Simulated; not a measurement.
# Ir2Nb6, PBE: a self-consistent calculation at fixed positions

Program: an electronic-structure code (development build), plane waves with its own PAW datasets. The cell is a known structure type with other elements put in, at an estimated volume. It was generated, and needn't be a real material.

## Input

Lengths are in Å, energies in eV and positions fractional. Keys for the starting density, mixing and convergence are left out.

```yaml
crystal:
  lattice:
    - [5.035049, 0.0, 0.0]
    - [0.0, 5.035049, 0.0]
    - [0.0, 0.0, 5.035049]
  atoms:
    - { symbol: Ir, position: [0.0, 0.0, 0.0] }
    - { symbol: Ir, position: [0.5, 0.5, 0.5] }
    - { symbol: Nb, position: [0.25, 0.0, 0.5] }
    - { symbol: Nb, position: [0.5, 0.75, 0.0] }
    - { symbol: Nb, position: [0.75, 0.0, 0.5] }
    - { symbol: Nb, position: [0.5, 0.25, 0.0] }
    - { symbol: Nb, position: [0.0, 0.5, 0.75] }
    - { symbol: Nb, position: [0.0, 0.5, 0.25] }
kpoints:
  mp_grid: { grid: [4, 4, 4], shift: [0.0, 0.0, 0.0] }
magnetization:
  spin_polarized: false
scf:
  occupations: { method: fermi_dirac }
  lower_state_search: "off"
hamiltonian:
  pseudopotentials: { kind: paw }
  xc: pbe
basis:
  ecutwfc: 420
```

## Result

- Free energy: -51187.4546 eV per cell, -6398.4318 eV per atom (its zero depends on the PAW datasets)
- Energy extrapolated to zero smearing: -51187.3678 eV per cell
- Valence electrons: 112
- k-points at the start of the run: 10
- Spin: not polarised

Electrons near each atom are the smooth valence density's integral over a sphere (radii in Å: Ir 1.40, Nb 1.40). The spheres may overlap, only waves up to 11 Å⁻¹ are summed, and the values aren't ionic charges.

| Atom | Electrons |
|---|---|
| Ir 1 | 16.24 |
| Ir 2 | 16.24 |
| Nb 3 | 11.72 |
| Nb 4 | 11.72 |
| Nb 5 | 11.72 |
| Nb 6 | 11.72 |
| Nb 7 | 11.72 |
| Nb 8 | 11.72 |

Long-wave Fourier components of the smooth valence density, as its integral over the cell times exp(-iG·r), in electrons:

| h k l | d, Å | Re | Im |
|---|---|---|---|
| 0 1 1 | 3.560 | 6.85 | 0.00 |
| 0 1 -1 | 3.560 | 6.85 | 0.00 |
| 1 0 1 | 3.560 | 6.85 | 0.00 |
| 1 0 -1 | 3.560 | 6.85 | 0.00 |
| 1 1 0 | 3.560 | 6.85 | 0.00 |
| 1 -1 0 | 3.560 | 6.85 | 0.00 |
| 0 0 2 | 2.518 | 27.3 | 0.00 |
| 0 2 0 | 2.518 | 27.3 | 0.00 |
| 2 0 0 | 2.518 | 27.3 | 0.00 |
| 0 1 2 | 2.252 | 18.2 | 0.00 |
| 0 1 -2 | 2.252 | 18.2 | 0.00 |
| 0 2 1 | 2.252 | -18.2 | 0.00 |
| 0 2 -1 | 2.252 | -18.2 | 0.00 |
| 1 0 2 | 2.252 | -18.2 | 0.00 |

This state isn't known to be the ground state.
